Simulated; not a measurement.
# CCl6F6Si2, PBE: a self-consistent calculation at fixed positions

Program: an electronic-structure code (development build), plane waves with its own PAW datasets. The cell is a crystal's, with a point defect. It was generated, and needn't be a real material.

## Input

Lengths are in Å, energies in eV and positions fractional. Keys for the starting density, mixing and convergence are left out.

```yaml
crystal:
  lattice:
    - [5.904922, 4.745891, -0.111623]
    - [5.87211, -4.705172, 0.086012]
    - [0.312557, 0.132045, -6.448264]
  atoms:
    - { symbol: C, position: [0.354327, 0.352475, 0.22891] }
    - { symbol: Cl, position: [0.290561, 0.950102, 0.184843] }
    - { symbol: Cl, position: [0.06004, 0.700457, 0.796813] }
    - { symbol: Cl, position: [0.705593, 0.036924, 0.776785] }
    - { symbol: Cl, position: [0.965734, 0.300933, 0.20349] }
    - { symbol: F, position: [0.369329, 0.362837, 0.045847] }
    - { symbol: F, position: [0.613858, 0.635184, 0.951051] }
    - { symbol: Cl, position: [0.175667, 0.159513, 0.632935] }
    - { symbol: Cl, position: [0.844629, 0.813722, 0.37578] }
    - { symbol: Si, position: [0.215605, 0.182486, 0.32154] }
    - { symbol: Si, position: [0.830018, 0.792656, 0.696801] }
    - { symbol: F, position: [0.528556, 0.303486, 0.325853] }
    - { symbol: F, position: [0.723163, 0.507315, 0.673767] }
    - { symbol: F, position: [0.469904, 0.699244, 0.690736] }
    - { symbol: F, position: [0.266584, 0.543722, 0.316624] }
kpoints:
  mp_grid: { grid: [3, 3, 3], shift: [0.5, 0.5, 0.0] }
magnetization:
  spin_polarized: false
scf:
  occupations: { method: fermi_dirac, width: 0.0225 }
  lower_state_search: "off"
hamiltonian:
  pseudopotentials: { kind: paw }
  xc: pbe
basis:
  ecutwfc: 420
```

## Result

- Free energy: -12846.3854 eV per cell, -856.4257 eV per atom (its zero depends on the PAW datasets)
- Energy extrapolated to zero smearing: -12846.3490 eV per cell
- Valence electrons: 96
- k-points at the start of the run: 14
- Spin: not polarised

Electrons near each atom are the smooth valence density's integral over a sphere (radii in Å: C 1.06, Cl 1.28, F 0.96, Si 1.40). The spheres may overlap, only waves up to 11 Å⁻¹ are summed, and the values aren't ionic charges.

| Atom | Electrons |
|---|---|
| C 1 | 5.53 |
| Cl 2 | 6.35 |
| Cl 3 | 6.35 |
| Cl 4 | 6.32 |
| Cl 5 | 6.25 |
| F 6 | 7.03 |
| F 7 | 6.41 |
| Cl 8 | 6.29 |
| Cl 9 | 6.24 |
| Si 10 | 4.62 |
| Si 11 | 4.32 |
| F 12 | 6.72 |
| F 13 | 6.43 |
| F 14 | 6.39 |
| F 15 | 6.67 |

Long-wave Fourier components of the smooth valence density, as its integral over the cell times exp(-iG·r), in electrons:

| h k l | d, Å | Re | Im |
|---|---|---|---|
| 1 0 0 | 7.382 | -9.85 | -5.06 |
| 0 1 0 | 7.347 | -12.6 | 0.46 |
| 0 0 1 | 6.443 | -1.96 | -2.51 |
| 1 1 0 | 5.881 | -2.12 | 2.47 |
| 1 0 1 | 5.016 | -23.5 | -1.52 |
| 0 1 -1 | 4.846 | 15.7 | -3.00 |
| 0 1 1 | 4.843 | -21.9 | 2.07 |
| 1 -1 0 | 4.723 | 20.7 | -1.11 |
| 1 0 -1 | 4.708 | 12.8 | -2.77 |
| 1 1 1 | 4.457 | 11.8 | -0.81 |
| 1 1 -1 | 4.239 | -11.5 | -1.19 |
| 1 -1 1 | 3.886 | -0.66 | 1.07 |
| 1 -1 -1 | 3.736 | 1.67 | 2.54 |
| 2 0 0 | 3.691 | -7.21 | 1.62 |

This state isn't known to be the ground state.
